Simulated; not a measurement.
# S4Li2Nb2, r2SCAN: a self-consistent calculation at fixed positions

Program: an electronic-structure code (development build), plane waves with its own PAW datasets. The cell is strained, with displaced atoms. It was generated, and needn't be a real material.

## Input

Lengths are in Å, energies in eV and positions fractional. Keys for the starting density, mixing and convergence are left out.

```yaml
crystal:
  lattice:
    - [1.655814, 2.847595, -0.015563]
    - [-1.663151, 2.851831, -0.013966]
    - [-0.006185, -0.066026, 12.818874]
  atoms:
    - { symbol: S, position: [0.334414, 0.333947, 0.129408] }
    - { symbol: S, position: [0.664118, 0.717824, 0.62445] }
    - { symbol: S, position: [0.333868, 0.296613, 0.382689] }
    - { symbol: S, position: [0.728811, 0.66066, 0.876894] }
    - { symbol: Li, position: [0.981498, 0.028536, 0.004804] }
    - { symbol: Li, position: [0.036524, 0.99014, 0.49918] }
    - { symbol: Nb, position: [0.00524, 0.988399, 0.25413] }
    - { symbol: Nb, position: [0.981614, 0.982214, 0.750071] }
kpoints:
  mp_grid: { grid: [6, 6, 2], shift: [0.0, 0.0, 0.5] }
magnetization:
  spin_polarized: false
scf:
  occupations: { method: fermi_dirac, width: 0.0353 }
  lower_state_search: "off"
hamiltonian:
  pseudopotentials: { kind: paw }
  xc: r2scan
basis:
  ecutwfc: 500
```

## Result

- Free energy: -13171.9297 eV per cell, -1646.4912 eV per atom (its zero depends on the PAW datasets)
- Energy extrapolated to zero smearing: -13171.9297 eV per cell
- Valence electrons: 56
- k-points at the start of the run: 36
- Spin: not polarised

Electrons near each atom are the smooth valence density's integral over a sphere (radii in Å: S 1.32, Li 1.40, Nb 1.40). The spheres may overlap, only waves up to 11 Å⁻¹ are summed, and the values aren't ionic charges.

| Atom | Electrons |
|---|---|
| S 1 | 5.60 |
| S 2 | 5.62 |
| S 3 | 5.58 |
| S 4 | 5.60 |
| Li 5 | 2.98 |
| Li 6 | 3.12 |
| Nb 7 | 11.45 |
| Nb 8 | 11.52 |

Long-wave Fourier components of the smooth valence density, as the integral over the cell of the density times exp(-iG·r), in electrons:

| h k l | d, Å | Re | Im |
|---|---|---|---|
| 0 0 1 | 12.818 | -0.59 | -0.06 |
| 0 0 2 | 6.409 | -16.5 | 0.44 |
| 0 0 3 | 4.273 | 0.08 | -0.26 |
| 0 0 4 | 3.205 | 6.54 | 0.05 |
| 0 1 0 | 2.871 | 12.7 | 0.98 |
| 1 0 0 | 2.865 | 12.3 | 0.62 |
| 1 1 0 | 2.850 | 9.56 | 1.97 |
| 0 1 -1 | 2.804 | 5.13 | -0.43 |
| 1 0 -1 | 2.800 | 7.29 | 0.48 |
| 0 1 1 | 2.799 | -7.24 | -0.35 |
| 1 0 1 | 2.792 | -6.13 | 1.48 |
| 1 1 -1 | 2.788 | -3.32 | 1.20 |
| 1 1 1 | 2.776 | 3.66 | -0.43 |
| 0 1 -2 | 2.625 | -8.41 | -1.29 |

This state isn't known to be the ground state.
